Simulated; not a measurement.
# Fe2C2O6, r2SCAN: a self-consistent calculation at fixed positions

Program: an electronic-structure code (development build), plane waves with its own PAW datasets. The cell is a known structure type with other elements put in, at an estimated volume. It was generated, and needn't be a real material.

## Input

Lengths are in Å, energies in eV and positions fractional. Keys for the starting density, mixing and convergence are left out.

```yaml
crystal:
  lattice:
    - [4.67015183, 0.0, 0.0]
    - [-2.33507591, 4.04447115, 0.0]
    - [-2.33507591, 1.34815403, 4.97392382]
  atoms:
    - { symbol: Fe, position: [0.0, 0.0, 0.0] }
    - { symbol: Fe, position: [0.5, 0.5, 0.5] }
    - { symbol: C, position: [0.25, 0.75, 0.75] }
    - { symbol: C, position: [0.75, 0.25, 0.25] }
    - { symbol: O, position: [0.9701, 0.4701, 0.75] }
    - { symbol: O, position: [0.5299, 0.75, 0.75] }
    - { symbol: O, position: [0.25, 0.0299, 0.75] }
    - { symbol: O, position: [0.0299, 0.5299, 0.25] }
    - { symbol: O, position: [0.4701, 0.25, 0.25] }
    - { symbol: O, position: [0.75, 0.9701, 0.25] }
kpoints:
  mp_grid: { grid: [5, 5, 4], shift: [0.5, 0.5, 0.5] }
magnetization:
  spin_polarized: false
scf:
  occupations: { method: fermi_dirac }
  lower_state_search: "off"
hamiltonian:
  pseudopotentials: { kind: paw }
  xc: r2scan
basis:
  ecutwfc: 500
```

## Result

- Free energy: -12882.5618 eV per cell, -1288.2562 eV per atom (its zero depends on the PAW datasets)
- Energy extrapolated to zero smearing: -12882.5615 eV per cell
- Valence electrons: 76
- k-points at the start of the run: 30
- Spin: not polarised

Electrons near each atom are the smooth valence density's integral over a sphere (radii in Å: Fe 1.40, C 1.06, O 0.95). The spheres may overlap, only waves up to 11 Å⁻¹ are summed, and the values aren't ionic charges.

| Atom | Electrons |
|---|---|
| Fe 1 | 15.56 |
| Fe 2 | 15.56 |
| C 3 | 5.68 |
| C 4 | 5.68 |
| O 5 | 5.95 |
| O 6 | 5.95 |
| O 7 | 5.95 |
| O 8 | 5.95 |
| O 9 | 5.95 |
| O 10 | 5.95 |

Long-wave Fourier components of the smooth valence density, as its integral over the cell times exp(-iG·r), in electrons:

| h k l | d, Å | Re | Im |
|---|---|---|---|
| 0 1 1 | 3.556 | 13.9 | 0.00 |
| 1 0 -1 | 3.556 | 13.9 | 0.00 |
| 1 -1 0 | 3.556 | 13.9 | 0.00 |
| 0 1 -1 | 2.742 | 30.3 | 0.00 |
| 1 0 1 | 2.742 | 30.3 | 0.00 |
| 1 -1 -2 | 2.742 | 30.3 | 0.00 |
| 0 0 2 | 2.487 | -6.01 | 0.00 |
| 1 1 0 | 2.335 | 12.6 | 0.00 |
| 1 -2 -1 | 2.335 | 12.6 | 0.00 |
| 2 -1 -1 | 2.335 | 12.6 | 0.00 |
| 1 1 1 | 2.114 | 15.1 | 0.00 |
| 1 1 -1 | 2.114 | -15.1 | 0.00 |
| 1 -2 0 | 2.114 | 15.1 | 0.00 |
| 1 -2 -2 | 2.114 | -15.1 | 0.00 |

This state isn't known to be the ground state.
